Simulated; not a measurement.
# Mn2VF3, PBE +U with spin-orbit coupling: a self-consistent calculation at fixed positions

Program: an electronic-structure code (development build), plane waves with its own PAW datasets. The cell is a known structure type with other elements put in, then strained and with its atoms displaced. It was generated, and needn't be a real material.

## Input

Lengths are in Å, energies in eV and positions fractional. Keys for the starting density, mixing and convergence are left out.

```yaml
crystal:
  lattice:
    - [2.85025, 4.869647, 0.010382]
    - [-2.895984, 4.896051, -0.036119]
    - [0.031268, -0.009992, 3.685223]
  atoms:
    - { symbol: Mn, position: [0.335585, 0.391133, 0.481973], spin: 4.5, spin_axis: [0.23314, 0.38296, 0.89386] }
    - { symbol: Mn, position: [0.673724, 0.657272, 0.483503], spin: 4.5, spin_axis: [0.21865, 0.38897, -0.89493] }
    - { symbol: V, position: [0.004795, 0.027929, 0.004097], spin: 2, spin_axis: [0.23314, 0.38296, 0.89386] }
    - { symbol: F, position: [0.458709, 0.503077, 0.989482] }
    - { symbol: F, position: [0.493415, 0.985117, 0.997524] }
    - { symbol: F, position: [0.014994, 0.493879, 0.990756] }
kpoints:
  mp_grid: { grid: [4, 4, 5], shift: [0.5, 0.0, 0.5] }
magnetization:
  noncollinear: true
  spin_orbit: true
scf:
  occupations: { method: gaussian, width: 0.0471 }
hamiltonian:
  pseudopotentials: { kind: paw_fr }
  xc: pbe
  hubbard:
    projectors: all-electron-ortho-atomic
    sites:
      - { species: Mn, l: d, u_eff: 4.91 }
      - { species: V, l: d, u_eff: 4.91 }
basis:
  ecutwfc: 420
```

## Result

- Free energy: -13129.3963 eV per cell, -2188.2327 eV per atom (its zero depends on the PAW datasets)
- Energy extrapolated to zero smearing: -13129.3953 eV per cell
- Valence electrons: 64
- k-points at the start of the run: 80
- Spin: spinor wavefunctions
- Total spin moment of the cell: about (0.1, 0.3, -4.2) μB

Electrons near each atom are the smooth valence density's integral over a sphere (radii in Å: Mn 1.40, V 1.40, F 0.96). The spheres may overlap, only waves up to 11 Å⁻¹ are summed, and the values aren't ionic charges. The spin moments are the program's own, under a smooth weight round each atom that overlaps its neighbours', so an atom can show some of a neighbour's spin and they needn't add up to the total.

| Atom | Electrons | Spin moment (x, y, z), μB |
|---|---|---|
| Mn 1 | 13.64 | 1.26, 2.33, -3.45 |
| Mn 2 | 13.50 | -1.16, -1.81, -3.84 |
| V 3 | 11.61 | -0.03, -0.18, 2.95 |
| F 4 | 6.69 | 0.05, 0.09, -0.19 |
| F 5 | 6.64 | -0.01, -0.02, -0.06 |
| F 6 | 6.65 | 0.00, 0.00, -0.09 |

Eigenvalues of the Hubbard occupation matrices (spin and orbital together):

- Mn 1 3d: 0.02 0.02 0.03 0.04 0.07 0.99 1.00 1.00 1.00 1.00
- Mn 2 3d: 0.02 0.02 0.03 0.03 0.04 1.00 1.00 1.00 1.00 1.00
- V 3 3d: 0.00 0.01 0.01 0.01 0.01 0.02 0.93 0.93 0.96 0.99

Long-wave Fourier components of the smooth valence density, as its integral over the cell times exp(-iG·r), in electrons:

| h k l | d, Å | Re | Im |
|---|---|---|---|
| 0 1 0 | 4.972 | -12.6 | 1.16 |
| 1 0 0 | 4.932 | -7.69 | -2.48 |
| 1 1 0 | 4.883 | -3.93 | 0.28 |
| 0 0 1 | 3.685 | 4.80 | -1.87 |
| 0 1 -1 | 2.985 | 16.1 | -3.77 |
| 1 0 1 | 2.968 | 12.9 | -1.96 |
| 1 1 -1 | 2.949 | 8.76 | -2.40 |
| 0 1 1 | 2.937 | 16.1 | -2.41 |
| 1 0 -1 | 2.936 | 12.7 | -3.41 |
| 1 1 1 | 2.934 | 8.89 | -1.58 |
| 1 -1 0 | 2.873 | 21.9 | 6.03 |
| 1 2 0 | 2.843 | 19.7 | -11.5 |
| 2 1 0 | 2.821 | 22.3 | -6.78 |
| 0 2 0 | 2.486 | 19.6 | -0.82 |

This state isn't known to be the ground state.
